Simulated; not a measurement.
# Si2Ca, r2SCAN: a self-consistent calculation at fixed positions

Program: an electronic-structure code (development build), plane waves with its own PAW datasets. The cell is a known structure type with other elements put in, then strained and with its atoms displaced. It was generated, and needn't be a real material.

## Input

Lengths are in Å, energies in eV and positions fractional. Keys for the starting density, mixing and convergence are left out.

```yaml
crystal:
  lattice:
    - [0.004243, 3.469242, -0.003418]
    - [3.460461, 0.004243, -0.001536]
    - [1.734223, 1.740906, -4.204811]
  atoms:
    - { symbol: Si, position: [0.37177, 0.306341, 0.352876] }
    - { symbol: Si, position: [0.685842, 0.669785, 0.677812] }
    - { symbol: Ca, position: [0.002222, 0.022916, 0.986493] }
kpoints:
  mp_grid: { grid: [6, 6, 4], shift: [0.0, 0.5, 0.5] }
magnetization:
  spin_polarized: false
scf:
  occupations: { method: fermi_dirac }
  lower_state_search: "off"
hamiltonian:
  pseudopotentials: { kind: paw }
  xc: r2scan
basis:
  ecutwfc: 500
```

## Result

- Free energy: -3098.0410 eV per cell, -1032.6803 eV per atom (its zero depends on the PAW datasets)
- Energy extrapolated to zero smearing: -3098.0036 eV per cell
- Valence electrons: 18
- k-points at the start of the run: 72
- Spin: not polarised

Electrons near each atom are the smooth valence density's integral over a sphere (radii in Å: Si 1.40, Ca 1.40). The spheres may overlap, only waves up to 11 Å⁻¹ are summed, and the values aren't ionic charges.

| Atom | Electrons |
|---|---|
| Si 1 | 3.29 |
| Si 2 | 3.33 |
| Ca 3 | 8.92 |

Long-wave Fourier components of the smooth valence density, as the integral over the cell of the density times exp(-iG·r), in electrons:

| h k l | d, Å | Re | Im |
|---|---|---|---|
| 0 0 1 | 4.202 | 4.90 | 0.86 |
| 1 0 1 | 3.209 | 4.94 | 0.75 |
| 1 0 0 | 3.204 | 4.58 | 0.20 |
| 0 1 1 | 3.201 | 4.52 | -0.33 |
| 0 1 0 | 3.199 | 4.86 | -0.96 |
| 1 1 1 | 2.453 | 5.55 | -0.54 |
| 1 -1 0 | 2.447 | 5.46 | 0.35 |
| 1 0 2 | 2.182 | 4.29 | 0.47 |
| 0 1 2 | 2.178 | 4.30 | 0.06 |
| 1 0 -1 | 2.178 | 4.28 | -0.41 |
| 0 1 -1 | 2.176 | 4.23 | -0.84 |
| 1 1 2 | 2.120 | 3.86 | 0.05 |
| 1 1 0 | 2.117 | 3.81 | -0.61 |
| 1 -1 1 | 2.115 | 3.77 | 0.82 |

This state isn't known to be the ground state.
